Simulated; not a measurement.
# Zn2Cr4S8, BLYP: a self-consistent calculation at fixed positions

Program: an electronic-structure code (development build), plane waves with its own PAW datasets. The cell is a slab in vacuum. It was generated, and needn't be a real material.

## Input

Lengths are in Å, energies in eV and positions fractional. Keys for the starting density, mixing and convergence are left out.

```yaml
crystal:
  lattice:
    - [7.013378, 0.0, 0.0]
    - [3.201762, 5.898788, 0.0]
    - [0.0, 0.0, 21.84328751]
  atoms:
    - { symbol: Zn, position: [0.171946, 0.243446, 0.54735301] }
    - { symbol: Zn, position: [0.473214, 0.507435, 0.61086444] }
    - { symbol: Cr, position: [0.717412, 0.711538, 0.45103989] }
    - { symbol: Cr, position: [0.238146, 0.672992, 0.46423062] }
    - { symbol: Cr, position: [0.828363, 0.87664, 0.58560934] }
    - { symbol: Cr, position: [0.71613, 0.189145, 0.4594856] }
    - { symbol: S, position: [0.416722, 0.444746, 0.40109574] }
    - { symbol: S, position: [0.556702, 0.026588, 0.51865645] }
    - { symbol: S, position: [0.541482, 0.5262, 0.51290238] }
    - { symbol: S, position: [0.032348, 0.544082, 0.51626179] }
    - { symbol: S, position: [0.881778, 0.359538, 0.39601191] }
    - { symbol: S, position: [0.018441, 0.030271, 0.51533888] }
    - { symbol: S, position: [0.396606, 0.875645, 0.38913556] }
    - { symbol: S, position: [0.869361, 0.904914, 0.4042673] }
kpoints:
  mp_grid: { grid: [3, 3, 1], shift: [0.0, 0.5, 0.0] }
magnetization:
  spin_polarized: false
scf:
  occupations: { method: fermi_dirac, width: 0.0612 }
  lower_state_search: "off"
hamiltonian:
  pseudopotentials: { kind: paw }
  xc: blyp
efield:
  axis: 3
  dipole_correction: true
basis:
  ecutwfc: 420
```

## Result

- Free energy: -27445.6678 eV per cell, -1960.4048 eV per atom (its zero depends on the PAW datasets)
- Energy extrapolated to zero smearing: -27445.5177 eV per cell
- Valence electrons: 128
- k-points at the start of the run: 5
- Spin: not polarised

Electrons near each atom are the smooth valence density's integral over a sphere (radii in Å: Zn 1.40, Cr 1.40, S 1.32). The spheres may overlap, only waves up to 11 Å⁻¹ are summed, and the values aren't ionic charges.

| Atom | Electrons |
|---|---|
| Zn 1 | 11.81 |
| Zn 2 | 11.09 |
| Cr 3 | 13.52 |
| Cr 4 | 14.02 |
| Cr 5 | 13.10 |
| Cr 6 | 14.12 |
| S 7 | 5.47 |
| S 8 | 5.55 |
| S 9 | 5.65 |
| S 10 | 5.81 |
| S 11 | 5.15 |
| S 12 | 5.50 |
| S 13 | 5.07 |
| S 14 | 5.49 |

Long-wave Fourier components of the smooth valence density, as its integral over the cell times exp(-iG·r), in electrons:

| h k l | d, Å | Re | Im |
|---|---|---|---|
| 0 0 1 | 21.843 | -115 | -4.49 |
| 0 0 2 | 10.922 | 81.2 | 7.72 |
| 0 0 3 | 7.281 | -40.7 | -9.39 |
| 1 0 0 | 6.164 | -4.86 | 14.5 |
| 1 0 1 | 5.932 | 5.74 | -13.1 |
| 1 0 -1 | 5.932 | -0.13 | -12.6 |
| 0 1 0 | 5.899 | -5.71 | 11.0 |
| 1 1 0 | 5.891 | 11.6 | 15.8 |
| 0 1 1 | 5.695 | 6.38 | -10.5 |
| 0 1 -1 | 5.695 | 2.21 | -8.31 |
| 1 1 1 | 5.687 | -14.4 | -15.6 |
| 1 1 -1 | 5.687 | -4.13 | -13.3 |
| 0 0 4 | 5.461 | 7.26 | 10.3 |
| 1 0 2 | 5.368 | -3.91 | 7.36 |

This state isn't known to be the ground state.
